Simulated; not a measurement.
# Ba2BiYO6, PBE: a self-consistent calculation at fixed positions

Program: an electronic-structure code (development build), plane waves with its own PAW datasets. The cell matches entry 2002487 of the Crystallography Open Database, at 1.020 times its volume per atom.

## Input

Lengths are in Å, energies in eV and positions fractional. Keys for the starting density, mixing and convergence are left out.

```yaml
crystal:
  lattice:
    - [0.0, 4.312577, 4.312577]
    - [4.312577, 0.0, 4.312577]
    - [4.312577, 4.312577, 0.0]
  atoms:
    - { symbol: Ba, position: [0.25, 0.25, 0.25] }
    - { symbol: Ba, position: [0.75, 0.75, 0.75] }
    - { symbol: Bi, position: [0.0, 0.0, 0.0] }
    - { symbol: "Y", position: [0.5, 0.5, 0.5] }
    - { symbol: O, position: [0.754, 0.246, 0.246] }
    - { symbol: O, position: [0.246, 0.754, 0.246] }
    - { symbol: O, position: [0.246, 0.754, 0.754] }
    - { symbol: O, position: [0.754, 0.246, 0.754] }
    - { symbol: O, position: [0.246, 0.246, 0.754] }
    - { symbol: O, position: [0.754, 0.754, 0.246] }
kpoints:
  mp_grid: { grid: [4, 4, 4], shift: [0.0, 0.0, 0.0] }
magnetization:
  spin_polarized: false
scf:
  occupations: { method: fermi_dirac, width: 0.0156 }
  lower_state_search: "off"
hamiltonian:
  pseudopotentials: { kind: paw }
  xc: pbe
basis:
  ecutwfc: 420
```

## Result

- Free energy: -31558.1471 eV per cell, -3155.8147 eV per atom (its zero depends on the PAW datasets)
- Energy extrapolated to zero smearing: -31558.1471 eV per cell
- Valence electrons: 82
- k-points at the start of the run: 8
- Spin: not polarised

Electrons near each atom are the smooth valence density's integral over a sphere (radii in Å: Ba 1.40, Bi 1.40, Y 1.40, O 0.95). The spheres may overlap, only waves up to 11 Å⁻¹ are summed, and the values aren't ionic charges.

| Atom | Electrons |
|---|---|
| Ba 1 | 7.33 |
| Ba 2 | 7.33 |
| Bi 3 | 13.11 |
| Y 4 | 9.26 |
| O 5 | 5.66 |
| O 6 | 5.66 |
| O 7 | 5.66 |
| O 8 | 5.66 |
| O 9 | 5.66 |
| O 10 | 5.66 |

Long-wave Fourier components of the smooth valence density, as its integral over the cell times exp(-iG·r), in electrons:

| h k l | d, Å | Re | Im |
|---|---|---|---|
| 0 0 1 | 4.980 | 4.14 | 0.00 |
| 0 1 0 | 4.980 | 4.14 | 0.00 |
| 1 0 0 | 4.980 | 4.14 | 0.00 |
| 1 1 1 | 4.980 | 4.14 | 0.00 |
| 0 1 1 | 4.313 | 17.1 | 0.00 |
| 1 0 1 | 4.313 | 17.1 | 0.00 |
| 1 1 0 | 4.313 | 17.1 | 0.00 |
| 0 1 -1 | 3.050 | 11.1 | 0.00 |
| 1 0 -1 | 3.050 | 11.1 | 0.00 |
| 1 1 2 | 3.050 | 11.1 | 0.00 |
| 1 -1 0 | 3.050 | 11.1 | 0.00 |
| 1 2 1 | 3.050 | 11.1 | 0.00 |
| 2 1 1 | 3.050 | 11.1 | 0.00 |
| 0 1 2 | 2.601 | 1.99 | 0.00 |

This state isn't known to be the ground state.
